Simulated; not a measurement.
# Ga9Cs3, PBE: a self-consistent calculation at fixed positions

Program: an electronic-structure code (development build), plane waves with its own PAW datasets. The cell is disordered. It was generated, and needn't be a real material.

## Input

Lengths are in Å, energies in eV and positions fractional. Keys for the starting density, mixing and convergence are left out.

```yaml
crystal:
  lattice:
    - [7.408194, 0.468594, -1.741797]
    - [0.699, 5.944328, 0.410703]
    - [0.078125, 0.086148, 8.20471]
  atoms:
    - { symbol: Ga, position: [0.838014, 0.736468, 0.15459] }
    - { symbol: Ga, position: [0.827877, 0.385201, 0.361368] }
    - { symbol: Ga, position: [0.868886, 0.771033, 0.787786] }
    - { symbol: Ga, position: [0.38843, 0.880897, 0.487613] }
    - { symbol: Ga, position: [0.638568, 0.115867, 0.598175] }
    - { symbol: Ga, position: [0.95887, 0.947502, 0.412709] }
    - { symbol: Ga, position: [0.664559, 0.546092, 0.587496] }
    - { symbol: Ga, position: [0.099395, 0.379041, 0.69436] }
    - { symbol: Cs, position: [0.323473, 0.770161, 0.894556] }
    - { symbol: Cs, position: [0.256884, 0.425617, 0.327494] }
    - { symbol: Cs, position: [0.846762, 0.254409, 0.971469] }
    - { symbol: Ga, position: [0.557125, 0.975006, 0.235122] }
kpoints:
  mp_grid: { grid: [3, 3, 3], shift: [0.0, 0.5, 0.5] }
magnetization:
  spin_polarized: false
scf:
  occupations: { method: fermi_dirac }
  lower_state_search: "off"
hamiltonian:
  pseudopotentials: { kind: paw }
  xc: pbe
basis:
  ecutwfc: 420
```

## Result

- Free energy: -51057.7532 eV per cell, -4254.8128 eV per atom (its zero depends on the PAW datasets)
- Energy extrapolated to zero smearing: -51057.6417 eV per cell
- Valence electrons: 144
- k-points at the start of the run: 14
- Spin: not polarised

Electrons near each atom are the smooth valence density's integral over a sphere (radii in Å: Ga 1.40, Cs 1.40). The spheres may overlap, only waves up to 11 Å⁻¹ are summed, and the values aren't ionic charges.

| Atom | Electrons |
|---|---|
| Ga 1 | 11.98 |
| Ga 2 | 11.96 |
| Ga 3 | 11.88 |
| Ga 4 | 11.93 |
| Ga 5 | 11.96 |
| Ga 6 | 11.81 |
| Ga 7 | 12.03 |
| Ga 8 | 11.67 |
| Cs 9 | 6.70 |
| Cs 10 | 6.71 |
| Cs 11 | 6.72 |
| Ga 12 | 11.82 |

Long-wave Fourier components of the smooth valence density, as its integral over the cell times exp(-iG·r), in electrons:

| h k l | d, Å | Re | Im |
|---|---|---|---|
| 0 0 1 | 7.950 | -34.4 | -2.81 |
| 1 0 0 | 7.318 | 7.83 | 34.2 |
| 1 0 -1 | 6.152 | 4.04 | -7.95 |
| 0 1 0 | 5.881 | 6.79 | 13.6 |
| 1 1 0 | 5.052 | -18.5 | -2.45 |
| 0 1 1 | 5.022 | -0.95 | -2.59 |
| 1 0 1 | 4.847 | 14.6 | 1.07 |
| 0 1 -1 | 4.480 | -5.26 | 20.7 |
| 1 1 -1 | 4.385 | -5.81 | 8.28 |
| 1 -1 0 | 4.226 | -13.1 | 2.07 |
| 1 1 1 | 4.153 | -7.48 | 12.4 |
| 1 -1 -1 | 4.129 | 9.46 | -2.67 |
| 0 0 2 | 3.975 | -7.01 | -1.54 |
| 1 0 -2 | 3.898 | -24.6 | -20.9 |

This state isn't known to be the ground state.
